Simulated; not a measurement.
# Cu4Nd2, LDA: a self-consistent calculation at fixed positions

Program: an electronic-structure code (development build), plane waves with its own PAW datasets. The cell matches entry 1527433 of the Crystallography Open Database, at 1.000 times its volume per atom.

## Input

Lengths are in Å, energies in eV and positions fractional. Keys for the starting density, mixing and convergence are left out.

```yaml
crystal:
  lattice:
    - [-2.19185407, 3.51582532, 3.70919921]
    - [2.19185407, -3.51582532, 3.70919921]
    - [2.19185407, 3.51582532, -3.70919921]
  atoms:
    - { symbol: Cu, position: [0.2165, 0.1659, 0.0506] }
    - { symbol: Cu, position: [0.6153, 0.1659, 0.4494] }
    - { symbol: Cu, position: [0.7835, 0.8341, 0.9494] }
    - { symbol: Cu, position: [0.3847, 0.8341, 0.5506] }
    - { symbol: Nd, position: [0.7883, 0.5383, 0.25] }
    - { symbol: Nd, position: [0.2117, 0.4617, 0.75] }
kpoints:
  mp_grid: { grid: [4, 5, 5], shift: [0.0, 0.0, 0.0] }
magnetization:
  spin_polarized: false
scf:
  occupations: { method: tetrahedron }
  lower_state_search: "off"
hamiltonian:
  pseudopotentials: { kind: paw }
  xc: lda
basis:
  ecutwfc: 420
```

## Result

- Free energy: -40507.9519 eV per cell, -6751.3253 eV per atom (its zero depends on the PAW datasets)
- Valence electrons: 104
- k-points at the start of the run: 51
- Spin: not polarised

Electrons near each atom are the smooth valence density's integral over a sphere (radii in Å: Cu 1.40, Nd 1.40). The spheres may overlap, only waves up to 11 Å⁻¹ are summed, and the values aren't ionic charges.

| Atom | Electrons |
|---|---|
| Cu 1 | 18.60 |
| Cu 2 | 18.60 |
| Cu 3 | 18.60 |
| Cu 4 | 18.60 |
| Nd 5 | 11.61 |
| Nd 6 | 11.61 |

Long-wave Fourier components of the smooth valence density, as its integral over the cell times exp(-iG·r), in electrons:

| h k l | d, Å | Re | Im |
|---|---|---|---|
| 0 1 -1 | 5.103 | 13.6 | 0.00 |
| 1 0 0 | 5.103 | -13.6 | 0.00 |
| 0 1 0 | 3.774 | 15.9 | 0.00 |
| 1 0 -1 | 3.774 | 15.9 | 0.00 |
| 1 1 -1 | 3.709 | -16.6 | 0.00 |
| 1 -1 1 | 3.516 | 34.5 | 0.00 |
| 0 2 -1 | 2.627 | 19.8 | 0.00 |
| 1 1 0 | 2.627 | -19.8 | 0.00 |
| 1 1 -2 | 2.627 | 19.8 | 0.00 |
| 2 0 -1 | 2.627 | -19.8 | 0.00 |
| 0 1 -2 | 2.572 | 32.0 | 0.00 |
| 1 0 1 | 2.572 | 32.0 | 0.00 |
| 1 -2 1 | 2.572 | 32.0 | 0.00 |
| 2 -1 0 | 2.572 | 32.0 | 0.00 |

This state isn't known to be the ground state.
